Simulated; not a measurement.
# Pb4Cr2O10, RPBE: a self-consistent calculation at fixed positions

Program: an electronic-structure code (development build), plane waves with its own PAW datasets. The cell is a slab in vacuum. It was generated, and needn't be a real material.

## Input

Lengths are in Å, energies in eV and positions fractional. Keys for the starting density, mixing and convergence are left out.

```yaml
crystal:
  lattice:
    - [5.565315, 0.0, 0.0]
    - [2.826288, -7.414193, 0.0]
    - [0.0, 0.0, 22.26909727]
  atoms:
    - { symbol: Pb, position: [0.410162, 0.62048, 0.43926404] }
    - { symbol: Pb, position: [0.306826, 0.814828, 0.58574404] }
    - { symbol: Pb, position: [0.639297, 0.169061, 0.60028006] }
    - { symbol: Pb, position: [0.091007, 0.275992, 0.42823033] }
    - { symbol: Cr, position: [0.989468, 0.467607, 0.56042168] }
    - { symbol: Cr, position: [0.738664, 0.974195, 0.46522679] }
    - { symbol: O, position: [0.889047, 0.674084, 0.58992227] }
    - { symbol: O, position: [0.847516, 0.765878, 0.43770801] }
    - { symbol: O, position: [0.070516, 0.313712, 0.61830514] }
    - { symbol: O, position: [0.650282, 0.114089, 0.41142053] }
    - { symbol: O, position: [0.235782, 0.453816, 0.51837385] }
    - { symbol: O, position: [0.960003, 0.001914, 0.50892335] }
    - { symbol: O, position: [0.489156, 0.001959, 0.50947594] }
    - { symbol: O, position: [0.767255, 0.444135, 0.5203675] }
    - { symbol: O, position: [0.723793, 0.478472, 0.38239588] }
    - { symbol: O, position: [0.248747, 0.475998, 0.38169486] }
kpoints:
  mp_grid: { grid: [4, 3, 1], shift: [0.0, 0.5, 0.0] }
magnetization:
  spin_polarized: false
scf:
  occupations: { method: cold, width: 0.026 }
  lower_state_search: "off"
hamiltonian:
  pseudopotentials: { kind: paw }
  xc: rpbe
efield:
  axis: 3
  dipole_correction: true
  amplitude: 0.104
basis:
  ecutwfc: 420
```

## Result

- Free energy: -60136.7976 eV per cell, -3758.5498 eV per atom (its zero depends on the PAW datasets)
- Energy extrapolated to zero smearing: -60136.7967 eV per cell
- Valence electrons: 144
- k-points at the start of the run: 7
- Spin: not polarised

Electrons near each atom are the smooth valence density's integral over a sphere (radii in Å: Pb 1.40, Cr 1.40, O 0.95). The spheres may overlap, only waves up to 11 Å⁻¹ are summed, and the values aren't ionic charges.

| Atom | Electrons |
|---|---|
| Pb 1 | 12.01 |
| Pb 2 | 11.71 |
| Pb 3 | 11.68 |
| Pb 4 | 11.83 |
| Cr 5 | 16.86 |
| Cr 6 | 17.07 |
| O 7 | 5.64 |
| O 8 | 5.61 |
| O 9 | 5.60 |
| O 10 | 5.70 |
| O 11 | 5.71 |
| O 12 | 5.71 |
| O 13 | 5.69 |
| O 14 | 5.75 |
| O 15 | 5.45 |
| O 16 | 5.46 |

Long-wave Fourier components of the smooth valence density, as its integral over the cell times exp(-iG·r), in electrons:

| h k l | d, Å | Re | Im |
|---|---|---|---|
| 0 0 1 | 22.269 | -127 | 1.84 |
| 0 0 2 | 11.134 | 83.8 | -2.30 |
| 0 0 3 | 7.423 | -31.3 | 0.77 |
| 0 1 0 | 7.414 | -11.1 | -7.23 |
| 0 1 1 | 7.035 | 8.13 | 9.22 |
| 0 1 -1 | 7.035 | 7.72 | 0.36 |
| 0 1 2 | 6.171 | -0.02 | -3.51 |
| 0 1 -2 | 6.171 | -0.21 | 5.49 |
| 0 0 4 | 5.567 | -11.6 | 2.29 |
| 0 1 3 | 5.246 | -9.03 | -7.75 |
| 0 1 -3 | 5.246 | -7.62 | -5.16 |
| 1 1 0 | 5.221 | -12.2 | 9.29 |
| 1 0 0 | 5.200 | 9.57 | 10.1 |
| 1 1 1 | 5.083 | 14.4 | -11.8 |

This state isn't known to be the ground state.
